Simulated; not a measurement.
# Rb2NaCrF6, r2SCAN: a self-consistent calculation at fixed positions

Program: an electronic-structure code (development build), plane waves with its own PAW datasets. The cell is strained, with displaced atoms. It was generated, and needn't be a real material.

## Input

Lengths are in Å, energies in eV and positions fractional. Keys for the starting density, mixing and convergence are left out.

```yaml
crystal:
  lattice:
    - [0.05147, 4.08945, 4.07792]
    - [4.196917, 0.026063, 4.103327]
    - [4.246131, 4.164072, -0.023151]
  atoms:
    - { symbol: Rb, position: [0.218275, 0.25706, 0.258568] }
    - { symbol: Rb, position: [0.757389, 0.739733, 0.750634] }
    - { symbol: Na, position: [0.515611, 0.504703, 0.500851] }
    - { symbol: Cr, position: [0.013254, 0.990075, 0.000808] }
    - { symbol: F, position: [0.782864, 0.239162, 0.221318] }
    - { symbol: F, position: [0.242666, 0.761413, 0.226339] }
    - { symbol: F, position: [0.229168, 0.776845, 0.757783] }
    - { symbol: F, position: [0.767381, 0.210181, 0.795129] }
    - { symbol: F, position: [0.207605, 0.25485, 0.756665] }
    - { symbol: F, position: [0.761405, 0.778543, 0.236195] }
kpoints:
  mp_grid: { grid: [4, 4, 4], shift: [0.5, 0.5, 0.5] }
magnetization:
  spin_polarized: false
scf:
  occupations: { method: fermi_dirac }
  lower_state_search: "off"
hamiltonian:
  pseudopotentials: { kind: paw }
  xc: r2scan
basis:
  ecutwfc: 500
```

## Result

- Free energy: -16296.9399 eV per cell, -1629.6940 eV per atom (its zero depends on the PAW datasets)
- Energy extrapolated to zero smearing: -16296.7374 eV per cell
- Valence electrons: 83
- k-points at the start of the run: 32
- Spin: not polarised

Electrons near each atom are the smooth valence density's integral over a sphere (radii in Å: Rb 1.40, Na 1.40, Cr 1.40, F 0.96). The spheres may overlap, only waves up to 11 Å⁻¹ are summed, and the values aren't ionic charges.

| Atom | Electrons |
|---|---|
| Rb 1 | 7.49 |
| Rb 2 | 7.49 |
| Na 3 | 8.53 |
| Cr 4 | 14.47 |
| F 5 | 6.75 |
| F 6 | 6.77 |
| F 7 | 6.76 |
| F 8 | 6.78 |
| F 9 | 6.76 |
| F 10 | 6.77 |

Long-wave Fourier components of the smooth valence density, as the integral over the cell of the density times exp(-iG·r), in electrons:

| h k l | d, Å | Re | Im |
|---|---|---|---|
| 0 0 1 | 4.833 | 8.51 | -0.09 |
| 1 1 1 | 4.796 | 8.10 | 0.68 |
| 0 1 0 | 4.758 | 7.55 | 0.92 |
| 1 0 0 | 4.718 | 10.6 | 0.04 |
| 0 1 1 | 4.195 | 19.5 | -0.37 |
| 1 0 1 | 4.113 | 19.7 | 0.77 |
| 1 1 0 | 4.102 | 19.5 | -2.44 |
| 1 1 2 | 2.973 | 13.8 | -0.23 |
| 1 2 1 | 2.934 | 13.3 | 2.41 |
| 1 0 -1 | 2.932 | 13.4 | 0.20 |
| 0 1 -1 | 2.922 | 13.8 | -0.72 |
| 1 -1 0 | 2.902 | 13.1 | 2.08 |
| 2 1 1 | 2.887 | 13.2 | -2.80 |
| 0 1 2 | 2.539 | 2.51 | 0.22 |

This state isn't known to be the ground state. Spin polarisation was switched off, and a magnetic state may lie much lower.
